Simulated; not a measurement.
# CoZnLi, a composed functional: a self-consistent calculation at fixed positions

Program: an electronic-structure code (development build), plane waves with its own PAW datasets. The cell is a known structure type with other elements put in, then strained and with its atoms displaced. It was generated, and needn't be a real material.

## Input

Lengths are in Å, energies in eV and positions fractional. Keys for the starting density, mixing and convergence are left out.

```yaml
crystal:
  lattice:
    - [-0.006753, 2.481951, 2.57101]
    - [2.598884, -0.015546, 2.579802]
    - [2.527129, 2.41899, 0.056208]
  atoms:
    - { symbol: Co, position: [0.958749, 0.0647, 0.975144] }
    - { symbol: Zn, position: [0.784045, 0.751809, 0.749104] }
    - { symbol: Li, position: [0.248164, 0.244898, 0.261036] }
kpoints:
  mp_grid: { grid: [6, 6, 6], shift: [0.0, 0.5, 0.0] }
magnetization:
  spin_polarized: false
scf:
  occupations: { method: fermi_dirac, width: 0.1049 }
  lower_state_search: "off"
hamiltonian:
  pseudopotentials: { kind: paw }
  xc: { exchange: rpbe, correlation: lyp }
basis:
  ecutwfc: 420
```

## Result

- Free energy: -8658.2545 eV per cell, -2886.0848 eV per atom (its zero depends on the PAW datasets)
- Energy extrapolated to zero smearing: -8658.2111 eV per cell
- Valence electrons: 32
- k-points at the start of the run: 108
- Spin: not polarised

Electrons near each atom are the smooth valence density's integral over a sphere (radii in Å: Co 1.39, Zn 1.40, Li 1.40). The spheres may overlap, only waves up to 11 Å⁻¹ are summed, and the values aren't ionic charges.

| Atom | Electrons |
|---|---|
| Co 1 | 17.40 |
| Zn 2 | 12.27 |
| Li 3 | 4.10 |

Long-wave Fourier components of the smooth valence density, as its integral over the cell times exp(-iG·r), in electrons:

| h k l | d, Å | Re | Im |
|---|---|---|---|
| 0 1 0 | 2.948 | 11.7 | 1.48 |
| 1 0 0 | 2.938 | 13.9 | 9.51 |
| 1 1 1 | 2.924 | 10.7 | -6.13 |
| 0 0 1 | 2.840 | 12.0 | 8.27 |
| 0 1 1 | 2.565 | 1.87 | -2.78 |
| 1 1 0 | 2.546 | 2.30 | -0.07 |
| 1 0 1 | 2.457 | 1.40 | 6.22 |
| 1 2 1 | 1.831 | 15.3 | -4.78 |
| 1 -1 0 | 1.803 | 14.0 | 4.22 |
| 2 1 1 | 1.786 | 14.9 | -0.13 |
| 1 0 -1 | 1.784 | 15.6 | -0.25 |
| 0 1 -1 | 1.751 | 14.2 | -4.50 |
| 1 1 2 | 1.747 | 15.2 | 0.07 |
| 0 2 1 | 1.562 | 5.86 | -8.30 |

This state isn't known to be the ground state.
